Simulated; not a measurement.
# Sm4Pd4Tl2, PBE: a self-consistent calculation at fixed positions

Program: an electronic-structure code (development build), plane waves with its own PAW datasets. The cell is a known structure type with other elements put in, then strained and with its atoms displaced. It was generated, and needn't be a real material.

## Input

Lengths are in Å, energies in eV and positions fractional. Keys for the starting density, mixing and convergence are left out.

```yaml
crystal:
  lattice:
    - [7.761694, -0.001607, 0.0813]
    - [-0.001607, 7.781412, 0.032765]
    - [0.038701, 0.015597, 3.728122]
  atoms:
    - { symbol: Sm, position: [0.150486, 0.675273, 0.509901] }
    - { symbol: Sm, position: [0.326832, 0.153086, 0.504782] }
    - { symbol: Sm, position: [0.825553, 0.301269, 0.467185] }
    - { symbol: Sm, position: [0.656556, 0.830869, 0.45374] }
    - { symbol: Pd, position: [0.367299, 0.852974, 0.982484] }
    - { symbol: Pd, position: [0.096235, 0.376344, 0.982638] }
    - { symbol: Pd, position: [0.627497, 0.126479, 0.018845] }
    - { symbol: Pd, position: [0.877422, 0.628674, 0.969447] }
    - { symbol: Tl, position: [0.98945, 0.004218, 0.011928] }
    - { symbol: Tl, position: [0.508648, 0.500895, 0.003617] }
kpoints:
  mp_grid: { grid: [3, 3, 5], shift: [0.0, 0.5, 0.5] }
magnetization:
  spin_polarized: false
scf:
  occupations: { method: fermi_dirac }
  lower_state_search: "off"
hamiltonian:
  pseudopotentials: { kind: paw }
  xc: pbe
basis:
  ecutwfc: 420
```

## Result

- Free energy: -83746.4495 eV per cell, -8374.6449 eV per atom (its zero depends on the PAW datasets)
- Energy extrapolated to zero smearing: -83744.8903 eV per cell
- Valence electrons: 162
- k-points at the start of the run: 23
- Spin: not polarised

Electrons near each atom are the smooth valence density's integral over a sphere (radii in Å: Sm 1.40, Pd 1.40, Tl 1.40). The spheres may overlap, only waves up to 11 Å⁻¹ are summed, and the values aren't ionic charges.

| Atom | Electrons |
|---|---|
| Sm 1 | 13.81 |
| Sm 2 | 13.72 |
| Sm 3 | 13.84 |
| Sm 4 | 13.79 |
| Pd 5 | 17.39 |
| Pd 6 | 17.38 |
| Pd 7 | 17.44 |
| Pd 8 | 17.40 |
| Tl 9 | 11.40 |
| Tl 10 | 11.33 |

Long-wave Fourier components of the smooth valence density, as its integral over the cell times exp(-iG·r), in electrons:

| h k l | d, Å | Re | Im |
|---|---|---|---|
| 0 1 0 | 7.781 | 2.45 | 1.50 |
| 1 0 0 | 7.760 | 3.26 | 3.55 |
| 1 -1 0 | 5.496 | -26.8 | 1.69 |
| 1 1 0 | 5.493 | -17.5 | -2.44 |
| 0 2 0 | 3.891 | -11.2 | -4.21 |
| 2 0 0 | 3.880 | 1.06 | -1.49 |
| 0 0 1 | 3.727 | 29.5 | -1.06 |
| 1 -2 0 | 3.479 | -8.30 | -0.11 |
| 1 2 0 | 3.477 | 7.71 | -1.39 |
| 2 -1 0 | 3.473 | 0.30 | 2.08 |
| 2 1 0 | 3.472 | -13.2 | 2.39 |
| 1 0 1 | 3.388 | 7.80 | 5.84 |
| 0 1 1 | 3.373 | -6.62 | -2.84 |
| 0 1 -1 | 3.351 | -1.09 | 5.37 |

This state isn't known to be the ground state.
